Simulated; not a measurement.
# CN2, r2SCAN: a self-consistent calculation at fixed positions

Program: an electronic-structure code (development build), plane waves with its own PAW datasets. The cell is a crystal's, with a point defect. It was generated, and needn't be a real material.

## Input

Lengths are in Å, energies in eV and positions fractional. Keys for the starting density, mixing and convergence are left out.

```yaml
crystal:
  lattice:
    - [-0.019753, -1.9568, 3.17459]
    - [1.337286, -1.526401, -3.206452]
    - [4.061911, 1.486724, 3.14772]
  atoms:
    - { symbol: C, position: [0.508498, 0.528497, 0.502727] }
    - { symbol: "N", position: [0.605756, 0.446226, 0.250461] }
    - { symbol: "N", position: [0.389466, 0.611766, 0.780695] }
kpoints:
  mp_grid: { grid: [6, 6, 4], shift: [0.5, 0.0, 0.0] }
magnetization:
  spin_polarized: false
scf:
  occupations: { method: fermi_dirac, width: 0.015 }
  lower_state_search: "off"
hamiltonian:
  pseudopotentials: { kind: paw }
  xc: r2scan
basis:
  ecutwfc: 500
```

## Result

- Free energy: -1015.4828 eV per cell, -338.4943 eV per atom (its zero depends on the PAW datasets)
- Energy extrapolated to zero smearing: -1015.4814 eV per cell
- Valence electrons: 14
- k-points at the start of the run: 72
- Spin: not polarised

Electrons near each atom are the smooth valence density's integral over a sphere (radii in Å: C 1.06, N 1.02). The spheres may overlap, only waves up to 11 Å⁻¹ are summed, and the values aren't ionic charges.

| Atom | Electrons |
|---|---|
| C 1 | 4.76 |
| N 2 | 4.94 |
| N 3 | 4.65 |

Long-wave Fourier components of the smooth valence density, as its integral over the cell times exp(-iG·r), in electrons:

| h k l | d, Å | Re | Im |
|---|---|---|---|
| 0 0 1 | 4.906 | -2.10 | -0.09 |
| 0 1 0 | 3.197 | -8.09 | 1.45 |
| 1 -1 1 | 3.184 | -8.32 | -0.88 |
| 1 0 0 | 3.130 | -7.46 | 0.08 |
| 1 -1 0 | 2.998 | 4.41 | 0.66 |
| 0 1 -1 | 2.966 | 4.70 | -0.62 |
| 1 0 1 | 2.947 | 5.60 | -0.38 |
| 0 1 1 | 2.461 | -1.31 | 0.58 |
| 0 0 2 | 2.453 | -3.30 | 0.98 |
| 1 -1 2 | 2.432 | -1.16 | 0.21 |
| 1 0 -1 | 2.410 | -1.98 | -0.52 |
| 1 -1 -1 | 2.198 | 2.75 | 1.11 |
| 1 0 2 | 2.176 | 2.51 | -0.64 |
| 0 1 -2 | 2.169 | 2.84 | 0.30 |

This state isn't known to be the ground state.
